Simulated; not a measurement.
# K2In2S2, r2SCAN: a self-consistent calculation at fixed positions

Program: an electronic-structure code (development build), plane waves with its own PAW datasets. The cell is a known structure type with other elements put in, at an estimated volume. It was generated, and needn't be a real material.

## Input

Lengths are in Å, energies in eV and positions fractional. Keys for the starting density, mixing and convergence are left out.

```yaml
crystal:
  lattice:
    - [3.294874, 4.102913, 0.0]
    - [3.294874, -4.102913, 0.0]
    - [0.0, 0.0, -6.815539]
  atoms:
    - { symbol: K, position: [0.373, 0.627, 0.75] }
    - { symbol: K, position: [0.627, 0.373, 0.25] }
    - { symbol: In, position: [0.0, 0.0, 0.0] }
    - { symbol: In, position: [0.0, 0.0, 0.5] }
    - { symbol: S, position: [0.792, 0.208, 0.75] }
    - { symbol: S, position: [0.208, 0.792, 0.25] }
kpoints:
  mp_grid: { grid: [4, 4, 3], shift: [0.5, 0.5, 0.5] }
magnetization:
  spin_polarized: false
scf:
  occupations: { method: fermi_dirac, width: 0.0155 }
  lower_state_search: "off"
hamiltonian:
  pseudopotentials: { kind: paw }
  xc: r2scan
basis:
  ecutwfc: 500
```

## Result

- Free energy: -16121.4511 eV per cell, -2686.9085 eV per atom (its zero depends on the PAW datasets)
- Energy extrapolated to zero smearing: -16121.4508 eV per cell
- Valence electrons: 56
- k-points at the start of the run: 12
- Spin: not polarised

Electrons near each atom are the smooth valence density's integral over a sphere (radii in Å: K 1.40, In 1.40, S 1.32). The spheres may overlap, only waves up to 11 Å⁻¹ are summed, and the values aren't ionic charges.

| Atom | Electrons |
|---|---|
| K 1 | 7.84 |
| K 2 | 7.84 |
| In 3 | 11.52 |
| In 4 | 11.52 |
| S 5 | 5.36 |
| S 6 | 5.36 |

Long-wave Fourier components of the smooth valence density, as its integral over the cell times exp(-iG·r), in electrons:

| h k l | d, Å | Re | Im |
|---|---|---|---|
| 0 1 0 | 5.138 | 13.6 | 0.00 |
| 1 0 0 | 5.138 | 13.6 | 0.00 |
| 1 -1 0 | 4.103 | 11.5 | 0.00 |
| 0 1 1 | 4.103 | -1.41 | 0.00 |
| 0 1 -1 | 4.103 | 1.41 | 0.00 |
| 1 0 1 | 4.103 | 1.41 | 0.00 |
| 1 0 -1 | 4.103 | -1.41 | 0.00 |
| 1 -1 1 | 3.515 | -14.6 | 0.00 |
| 1 -1 -1 | 3.515 | 14.6 | 0.00 |
| 0 0 2 | 3.408 | -1.33 | 0.00 |
| 1 1 0 | 3.295 | 33.4 | 0.00 |
| 0 1 2 | 2.840 | 19.7 | 0.00 |
| 0 1 -2 | 2.840 | 19.7 | 0.00 |
| 1 0 2 | 2.840 | 19.7 | 0.00 |

This state isn't known to be the ground state.
